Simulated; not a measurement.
# F6Na2Ni2, PBE: a self-consistent calculation at fixed positions

Program: an electronic-structure code (development build), plane waves with its own PAW datasets. The cell is strained, with displaced atoms. It was generated, and needn't be a real material.

## Input

Lengths are in Å, energies in eV and positions fractional. Keys for the starting density, mixing and convergence are left out.

```yaml
crystal:
  lattice:
    - [2.910882, 0.043106, 0.02935]
    - [1.383803, -4.861387, -0.033703]
    - [-0.071787, -0.0712, -7.108612]
  atoms:
    - { symbol: F, position: [0.884383, 0.144013, 0.765349] }
    - { symbol: F, position: [0.094268, 0.846924, 0.240841] }
    - { symbol: F, position: [0.591234, 0.74836, 0.944313] }
    - { symbol: F, position: [0.353776, 0.268064, 0.436643] }
    - { symbol: F, position: [0.374901, 0.244935, 0.044065] }
    - { symbol: F, position: [0.631158, 0.746712, 0.545973] }
    - { symbol: Na, position: [0.251676, 0.495805, 0.7462] }
    - { symbol: Na, position: [0.741848, 0.493375, 0.252948] }
    - { symbol: Ni, position: [0.02501, 0.001994, 0.997756] }
    - { symbol: Ni, position: [0.052671, 0.988333, 0.487982] }
kpoints:
  mp_grid: { grid: [6, 4, 3], shift: [0.0, 0.0, 0.0] }
magnetization:
  spin_polarized: false
scf:
  occupations: { method: fermi_dirac }
  lower_state_search: "off"
hamiltonian:
  pseudopotentials: { kind: paw }
  xc: pbe
basis:
  ecutwfc: 420
```

## Result

- Free energy: -19503.9225 eV per cell, -1950.3923 eV per atom (its zero depends on the PAW datasets)
- Energy extrapolated to zero smearing: -19503.7513 eV per cell
- Valence electrons: 96
- k-points at the start of the run: 38
- Spin: not polarised

Electrons near each atom are the smooth valence density's integral over a sphere (radii in Å: F 0.96, Na 1.40, Ni 1.38). The spheres may overlap, only waves up to 11 Å⁻¹ are summed, and the values aren't ionic charges.

| Atom | Electrons |
|---|---|
| F 1 | 6.77 |
| F 2 | 6.77 |
| F 3 | 6.76 |
| F 4 | 6.75 |
| F 5 | 6.78 |
| F 6 | 6.77 |
| Na 7 | 8.48 |
| Na 8 | 8.52 |
| Ni 9 | 18.79 |
| Ni 10 | 18.16 |

Long-wave Fourier components of the smooth valence density, as the integral over the cell of the density times exp(-iG·r), in electrons:

| h k l | d, Å | Re | Im |
|---|---|---|---|
| 0 0 1 | 7.106 | 0.85 | -1.27 |
| 0 1 0 | 4.881 | 23.0 | 0.67 |
| 0 1 1 | 4.060 | 3.75 | -2.31 |
| 0 1 -1 | 3.987 | -0.10 | -1.35 |
| 0 0 2 | 3.553 | 21.4 | 4.68 |
| 0 1 2 | 2.900 | 34.3 | 3.53 |
| 0 1 -2 | 2.846 | 30.8 | -0.87 |
| 1 0 0 | 2.811 | 18.2 | -6.96 |
| 1 1 0 | 2.766 | 21.7 | -5.38 |
| 1 0 -1 | 2.636 | -1.75 | 2.79 |
| 1 0 1 | 2.592 | 1.41 | 0.44 |
| 1 1 -1 | 2.590 | 6.96 | 1.22 |
| 1 1 1 | 2.566 | -3.51 | -0.20 |
| 0 2 0 | 2.440 | 14.3 | 2.62 |

This state isn't known to be the ground state. Spin polarisation was switched off, and a magnetic state may lie much lower.
